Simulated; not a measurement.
# SRb2I6, PBE with spin-orbit coupling: a self-consistent calculation at fixed positions

Program: an electronic-structure code (development build), plane waves with its own PAW datasets. The cell is a known structure type with other elements put in, at an estimated volume. It was generated, and needn't be a real material.

## Input

Lengths are in Å, energies in eV and positions fractional. Keys for the starting density, mixing and convergence are left out.

```yaml
crystal:
  lattice:
    - [0.0, 5.615732, 5.615732]
    - [5.615732, 0.0, 5.615732]
    - [5.615732, 5.615732, 0.0]
  atoms:
    - { symbol: S, position: [0.0, 0.0, 0.0] }
    - { symbol: Rb, position: [0.25, 0.25, 0.25] }
    - { symbol: Rb, position: [0.75, 0.75, 0.75] }
    - { symbol: I, position: [0.76, 0.24, 0.24] }
    - { symbol: I, position: [0.24, 0.76, 0.24] }
    - { symbol: I, position: [0.24, 0.76, 0.76] }
    - { symbol: I, position: [0.76, 0.24, 0.76] }
    - { symbol: I, position: [0.24, 0.24, 0.76] }
    - { symbol: I, position: [0.76, 0.76, 0.24] }
kpoints:
  mp_grid: { grid: [3, 3, 3], shift: [0.0, 0.0, 0.0] }
magnetization:
  noncollinear: true
  spin_orbit: true
scf:
  occupations: { method: fermi_dirac }
hamiltonian:
  pseudopotentials: { kind: paw_fr }
  xc: pbe
basis:
  ecutwfc: 420
```

## Result

- Free energy: -52538.7220 eV per cell, -5837.6358 eV per atom (its zero depends on the PAW datasets)
- Energy extrapolated to zero smearing: -52538.7129 eV per cell
- Valence electrons: 126
- k-points at the start of the run: 4
- Spin: spinor wavefunctions, with every site's spin moment under 0.01 μB

Electrons near each atom are the smooth valence density's integral over a sphere (radii in Å: S 1.32, Rb 1.40, I 1.40). The spheres may overlap, only waves up to 11 Å⁻¹ are summed, and the values aren't ionic charges.

| Atom | Electrons |
|---|---|
| S 1 | 5.11 |
| Rb 2 | 7.44 |
| Rb 3 | 7.44 |
| I 4 | 15.07 |
| I 5 | 15.07 |
| I 6 | 15.07 |
| I 7 | 15.07 |
| I 8 | 15.07 |
| I 9 | 15.07 |

Long-wave Fourier components of the smooth valence density, as its integral over the cell times exp(-iG·r), in electrons:

| h k l | d, Å | Re | Im |
|---|---|---|---|
| 0 0 1 | 6.484 | 10.5 | 0.00 |
| 0 1 0 | 6.484 | 10.5 | 0.00 |
| 1 0 0 | 6.484 | 10.5 | 0.00 |
| 1 1 1 | 6.484 | 10.5 | 0.00 |
| 0 1 1 | 5.616 | 19.8 | 0.00 |
| 1 0 1 | 5.616 | 19.8 | 0.00 |
| 1 1 0 | 5.616 | 19.8 | 0.00 |
| 1 2 1 | 3.971 | -9.95 | 0.00 |
| 2 1 1 | 3.971 | -9.95 | 0.00 |
| 0 1 -1 | 3.971 | -9.95 | 0.00 |
| 1 0 -1 | 3.971 | -9.95 | 0.00 |
| 1 1 2 | 3.971 | -9.95 | 0.00 |
| 1 -1 0 | 3.971 | -9.95 | 0.00 |
| 0 1 2 | 3.386 | 1.59 | 0.00 |

This state isn't known to be the ground state.
